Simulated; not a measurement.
# BaNiY2O5, r2SCAN50: a self-consistent calculation at fixed positions

Program: an electronic-structure code (development build), plane waves with its own PAW datasets. The cell is a known structure type with other elements put in, at an estimated volume. It was generated, and needn't be a real material.

## Input

Lengths are in Å, energies in eV and positions fractional. Keys for the starting density, mixing and convergence are left out.

```yaml
crystal:
  lattice:
    - [0.0, 5.872087, 0.0]
    - [3.835102, 0.0, 0.0]
    - [1.917551, 2.936043, -5.769424]
  atoms:
    - { symbol: Ba, position: [0.0, 0.0, 0.0] }
    - { symbol: Ni, position: [0.5, 0.5, 0.0] }
    - { symbol: "Y", position: [0.7029, 0.2029, 0.5942] }
    - { symbol: "Y", position: [0.2971, 0.7971, 0.4058] }
    - { symbol: O, position: [0.112, 0.352, 0.296] }
    - { symbol: O, position: [0.592, 0.352, 0.296] }
    - { symbol: O, position: [0.888, 0.648, 0.704] }
    - { symbol: O, position: [0.408, 0.648, 0.704] }
    - { symbol: O, position: [0.5, 0.0, 0.0] }
kpoints:
  mp_grid: { grid: [2, 3, 2], shift: [0, 0, 0] }
magnetization:
  spin_polarized: false
scf:
  occupations: { method: gaussian, width: 0.2373 }
hamiltonian:
  pseudopotentials: { kind: paw }
  xc: r2scan50
basis:
  ecutwfc: 500
```

## Result

The hybrid ran on the mesh above. Its free energy and density were then corrected to a 4×5×3 mesh, by adding the change that an r2SCAN run showed between the two meshes.

- Free energy: -22376.0658 eV per cell, -2486.2295 eV per atom (its zero depends on the PAW datasets)
- Valence electrons: 80
- k-points at the start of the run: 6
- Spin: not polarised

Electrons near each atom are the smooth valence density's integral over a sphere (radii in Å: Ba 1.40, Ni 1.38, Y 1.40, O 0.95). The spheres may overlap, only waves up to 11 Å⁻¹ are summed, and the values aren't ionic charges.

| Atom | Electrons |
|---|---|
| Ba 1 | 7.30 |
| Ni 2 | 17.72 |
| Y 3 | 8.82 |
| Y 4 | 8.82 |
| O 5 | 5.73 |
| O 6 | 5.73 |
| O 7 | 5.73 |
| O 8 | 5.73 |
| O 9 | 5.85 |

Long-wave Fourier components of the smooth valence density, as its integral over the cell times exp(-iG·r), in electrons:

| h k l | d, Å | Re | Im |
|---|---|---|---|
| 0 0 1 | 5.769 | 8.52 | 0.00 |
| 1 0 0 | 5.233 | -20.6 | 0.00 |
| 1 0 1 | 5.233 | -20.6 | 0.00 |
| 0 1 0 | 3.639 | -13.6 | 0.00 |
| 0 1 1 | 3.639 | -13.6 | 0.00 |
| 1 0 2 | 3.217 | -4.88 | 0.00 |
| 1 0 -1 | 3.217 | -4.88 | 0.00 |
| 1 1 1 | 3.211 | 2.79 | 0.00 |
| 1 -1 0 | 3.211 | 2.79 | 0.00 |
| 2 0 1 | 2.936 | 13.1 | 0.00 |
| 0 0 2 | 2.885 | 9.55 | 0.00 |
| 1 1 0 | 2.806 | 19.4 | 0.00 |
| 1 1 2 | 2.806 | 19.4 | 0.00 |
| 1 -1 1 | 2.806 | 19.4 | 0.00 |

This state isn't known to be the ground state.
